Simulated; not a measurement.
# HgLu, PBE: a self-consistent calculation at fixed positions

Program: an electronic-structure code (development build), plane waves with its own PAW datasets. The cell is a known structure type with other elements put in, at an estimated volume. It was generated, and needn't be a real material.

## Input

Lengths are in Å, energies in eV and positions fractional. Keys for the starting density, mixing and convergence are left out.

```yaml
crystal:
  lattice:
    - [0.0, 2.810919, 2.810919]
    - [2.810919, 0.0, 2.810919]
    - [2.810919, 2.810919, 0.0]
  atoms:
    - { symbol: Hg, position: [0.5, 0.5, 0.5] }
    - { symbol: Lu, position: [0.0, 0.0, 0.0] }
kpoints:
  mp_grid: { grid: [6, 6, 6], shift: [0.0, 0.0, 0.0] }
magnetization:
  spin_polarized: false
scf:
  occupations: { method: fermi_dirac }
  lower_state_search: "off"
hamiltonian:
  pseudopotentials: { kind: paw }
  xc: pbe
basis:
  ecutwfc: 420
```

## Result

- Free energy: -28545.6634 eV per cell, -14272.8317 eV per atom (its zero depends on the PAW datasets)
- Energy extrapolated to zero smearing: -28545.6236 eV per cell
- Valence electrons: 45
- k-points at the start of the run: 16
- Spin: not polarised

Electrons near each atom are the smooth valence density's integral over a sphere (radii in Å: Hg 1.40, Lu 1.40). The spheres may overlap, only waves up to 11 Å⁻¹ are summed, and the values aren't ionic charges.

| Atom | Electrons |
|---|---|
| Hg 1 | 18.94 |
| Lu 2 | 23.00 |

Long-wave Fourier components of the smooth valence density, as its integral over the cell times exp(-iG·r), in electrons:

| h k l | d, Å | Re | Im |
|---|---|---|---|
| 0 1 0 | 3.246 | 4.66 | 0.00 |
| 1 0 0 | 3.246 | 4.66 | 0.00 |
| 1 1 1 | 3.246 | 4.66 | 0.00 |
| 0 0 1 | 3.246 | 4.66 | 0.00 |
| 0 1 1 | 2.811 | 28.2 | 0.00 |
| 1 0 1 | 2.811 | 28.2 | 0.00 |
| 1 1 0 | 2.811 | 28.2 | 0.00 |
| 1 2 1 | 1.988 | 20.1 | 0.00 |
| 2 1 1 | 1.988 | 20.1 | 0.00 |
| 0 1 -1 | 1.988 | 20.1 | 0.00 |
| 1 0 -1 | 1.988 | 20.1 | 0.00 |
| 1 1 2 | 1.988 | 20.1 | 0.00 |
| 1 -1 0 | 1.988 | 20.1 | 0.00 |
| 1 2 2 | 1.695 | 4.67 | 0.00 |

This state isn't known to be the ground state.
